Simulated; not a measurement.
# As2Na6, a composed functional: a self-consistent calculation at fixed positions

Program: an electronic-structure code (development build), plane waves with its own PAW datasets. The cell is a known structure type with other elements put in, at an estimated volume. It was generated, and needn't be a real material.

## Input

Lengths are in Å, energies in eV and positions fractional. Keys for the starting density, mixing and convergence are left out.

```yaml
crystal:
  lattice:
    - [5.073432, 0.0, 0.0]
    - [-2.536716, 4.393725, 0.0]
    - [0.0, 0.0, 8.962044]
  atoms:
    - { symbol: As, position: [0.3333, 0.6667, 0.25] }
    - { symbol: As, position: [0.6666, 0.3333, 0.75] }
    - { symbol: Na, position: [0.0, 0.0, 0.25] }
    - { symbol: Na, position: [0.0, 0.0, 0.75] }
    - { symbol: Na, position: [0.3333, 0.6667, 0.583] }
    - { symbol: Na, position: [0.6666, 0.3333, 0.083] }
    - { symbol: Na, position: [0.3333, 0.6667, 0.917] }
    - { symbol: Na, position: [0.6667, 0.3334, 0.417] }
kpoints:
  mp_grid: { grid: [3, 3, 1], shift: [0, 0, 0] }
magnetization:
  spin_polarized: false
scf:
  occupations: { method: fermi_dirac }
hamiltonian:
  pseudopotentials: { kind: paw }
  xc:
    exchange: pbe
    correlation: pbe
    exx: { coeff: 0.12, omega: 0.15 }
basis:
  ecutwfc: 420
```

## Result

The hybrid ran on the mesh above. Its free energy and density were then corrected to a 4×4×2 mesh, by adding the change that a PBE run showed between the two meshes.

- Free energy: -18635.7656 eV per cell, -2329.4707 eV per atom (its zero depends on the PAW datasets)
- Valence electrons: 84
- k-points at the start of the run: 5
- Spin: not polarised

Electrons near each atom are the smooth valence density's integral over a sphere (radii in Å: As 1.40, Na 1.40). The spheres may overlap, only waves up to 11 Å⁻¹ are summed, and the values aren't ionic charges.

| Atom | Electrons |
|---|---|
| As 1 | 13.98 |
| As 2 | 13.98 |
| Na 3 | 8.33 |
| Na 4 | 8.33 |
| Na 5 | 8.27 |
| Na 6 | 8.27 |
| Na 7 | 8.27 |
| Na 8 | 8.27 |

Long-wave Fourier components of the smooth valence density, as its integral over the cell times exp(-iG·r), in electrons:

| h k l | d, Å | Re | Im |
|---|---|---|---|
| 0 0 2 | 4.481 | -25.1 | 0.00 |
| 0 1 0 | 4.394 | -12.5 | 0.00 |
| 1 0 0 | 4.394 | -12.5 | -0.01 |
| 1 -1 0 | 4.394 | -12.5 | -0.01 |
| 0 1 1 | 3.945 | 7.97 | 0.00 |
| 0 1 -1 | 3.945 | -7.96 | 0.00 |
| 1 0 1 | 3.945 | -7.96 | -0.01 |
| 1 0 -1 | 3.945 | 7.95 | 0.00 |
| 1 -1 1 | 3.945 | 7.96 | 0.00 |
| 1 -1 -1 | 3.945 | -7.96 | 0.00 |
| 0 1 2 | 3.137 | -10.1 | 0.00 |
| 0 1 -2 | 3.137 | -10.1 | 0.00 |
| 1 0 2 | 3.137 | -10.1 | 0.01 |
| 1 0 -2 | 3.137 | -10.1 | 0.00 |

This state isn't known to be the ground state.
